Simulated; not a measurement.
# Gd2Ge2Ti2, r2SCAN: a self-consistent calculation at fixed positions

Program: an electronic-structure code (development build), plane waves with its own PAW datasets. The cell is strained, with displaced atoms. It was generated, and needn't be a real material.

## Input

Lengths are in Å, energies in eV and positions fractional. Keys for the starting density, mixing and convergence are left out.

```yaml
crystal:
  lattice:
    - [0.005747, 4.153606, -0.000255]
    - [4.147467, 0.005747, -0.003112]
    - [2.082528, 2.080161, -7.889234]
  atoms:
    - { symbol: Gd, position: [0.280979, 0.337531, 0.389185], spin: 7.0 }
    - { symbol: Gd, position: [0.679417, 0.634617, 0.648282], spin: -7.0 }
    - { symbol: Ge, position: [0.207474, 0.07383, 0.775743] }
    - { symbol: Ge, position: [0.841468, 0.920454, 0.245112] }
    - { symbol: Ti, position: [0.000988, 0.552984, 0.982927], spin: 1.0 }
    - { symbol: Ti, position: [0.505945, 0.991491, 0.009914], spin: -1.0 }
kpoints:
  mp_grid: { grid: [5, 5, 3], shift: [0.0, 0.0, 0.0] }
magnetization:
  spin_polarized: true
scf:
  occupations: { method: fermi_dirac }
hamiltonian:
  pseudopotentials: { kind: paw }
  xc: r2scan
basis:
  ecutwfc: 500
```

## Result

- Free energy: -32310.5710 eV per cell, -5385.0952 eV per atom (its zero depends on the PAW datasets)
- Energy extrapolated to zero smearing: -32310.5293 eV per cell
- Valence electrons: 88
- k-points at the start of the run: 38
- Spin: collinear
- Total spin moment of the cell: about -18.1 μB

Electrons near each atom are the smooth valence density's integral over a sphere (radii in Å: Gd 1.40, Ge 1.40, Ti 1.40). The spheres may overlap, only waves up to 11 Å⁻¹ are summed, and the values aren't ionic charges. The spin moments are the program's own, from other spheres that don't overlap.

| Atom | Electrons | Spin moment, μB |
|---|---|---|
| Gd 1 | 15.68 | -7.36 |
| Gd 2 | 15.72 | -7.29 |
| Ge 3 | 13.30 | 0.09 |
| Ge 4 | 13.05 | 0.12 |
| Ti 5 | 10.79 | -0.80 |
| Ti 6 | 10.79 | -0.88 |

Long-wave Fourier components of the smooth valence density, as its integral over the cell times exp(-iG·r), in electrons:

| h k l | d, Å | Re | Im |
|---|---|---|---|
| 0 0 1 | 7.888 | 2.24 | 2.96 |
| 1 0 1 | 4.017 | 8.63 | -2.99 |
| 1 0 0 | 4.017 | 1.00 | -2.13 |
| 0 1 1 | 4.013 | 7.94 | 1.46 |
| 0 1 0 | 4.010 | 5.19 | 2.46 |
| 0 0 2 | 3.944 | -5.98 | 4.00 |
| 1 0 2 | 3.260 | 16.8 | 1.81 |
| 1 0 -1 | 3.259 | 1.66 | 5.33 |
| 0 1 2 | 3.259 | 2.43 | -0.51 |
| 0 1 -1 | 3.254 | 14.5 | 8.09 |
| 1 1 1 | 2.939 | 24.7 | 0.09 |
| 1 -1 0 | 2.931 | 20.3 | -3.58 |
| 1 1 2 | 2.755 | -23.9 | 0.77 |
| 1 1 0 | 2.753 | -25.0 | 0.00 |

This state isn't known to be the ground state.
